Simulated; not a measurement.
# Ce2Si2Rh2, PBEsol: a self-consistent calculation at fixed positions

Program: an electronic-structure code (development build), plane waves with its own PAW datasets. The cell is a known structure type with other elements put in, at an estimated volume. It was generated, and needn't be a real material.

## Input

Lengths are in Å, energies in eV and positions fractional. Keys for the starting density, mixing and convergence are left out.

```yaml
crystal:
  lattice:
    - [4.110634, 0.0, 0.0]
    - [0.0, 4.110634, 0.0]
    - [0.0, 0.0, 6.862258]
  atoms:
    - { symbol: Ce, position: [0.25, 0.25, 0.679] }
    - { symbol: Ce, position: [0.75, 0.75, 0.321] }
    - { symbol: Si, position: [0.25, 0.25, 0.175] }
    - { symbol: Si, position: [0.75, 0.75, 0.825] }
    - { symbol: Rh, position: [0.75, 0.25, 0.0] }
    - { symbol: Rh, position: [0.25, 0.75, 0.0] }
kpoints:
  mp_grid: { grid: [5, 5, 3], shift: [0.0, 0.0, 0.5] }
magnetization:
  spin_polarized: false
scf:
  occupations: { method: fermi_dirac }
  lower_state_search: "off"
hamiltonian:
  pseudopotentials: { kind: paw }
  xc: pbesol
basis:
  ecutwfc: 420
```

## Result

- Free energy: -26895.1887 eV per cell, -4482.5314 eV per atom (its zero depends on the PAW datasets)
- Energy extrapolated to zero smearing: -26894.9321 eV per cell
- Valence electrons: 66
- k-points at the start of the run: 12
- Spin: not polarised

Electrons near each atom are the smooth valence density's integral over a sphere (radii in Å: Ce 1.40, Si 1.40, Rh 1.40). The spheres may overlap, only waves up to 11 Å⁻¹ are summed, and the values aren't ionic charges.

| Atom | Electrons |
|---|---|
| Ce 1 | 9.41 |
| Ce 2 | 9.41 |
| Si 3 | 3.88 |
| Si 4 | 3.88 |
| Rh 5 | 16.72 |
| Rh 6 | 16.72 |

Long-wave Fourier components of the smooth valence density, as its integral over the cell times exp(-iG·r), in electrons:

| h k l | d, Å | Re | Im |
|---|---|---|---|
| 0 0 1 | 6.862 | 25.4 | 0.00 |
| 0 1 1 | 3.526 | 7.64 | 0.00 |
| 0 1 -1 | 3.526 | -7.64 | 0.00 |
| 1 0 1 | 3.526 | 7.64 | 0.00 |
| 1 0 -1 | 3.526 | -7.64 | 0.00 |
| 0 0 2 | 3.431 | 14.5 | 0.00 |
| 1 1 0 | 2.907 | 10.3 | 0.00 |
| 1 -1 0 | 2.907 | -10.3 | 0.00 |
| 1 1 1 | 2.676 | 21.8 | 0.00 |
| 1 1 -1 | 2.676 | 21.8 | 0.00 |
| 1 -1 1 | 2.676 | -21.8 | 0.00 |
| 1 -1 -1 | 2.676 | -21.8 | 0.00 |
| 0 1 2 | 2.634 | -6.51 | 0.00 |
| 0 1 -2 | 2.634 | 6.51 | 0.00 |

This state isn't known to be the ground state.
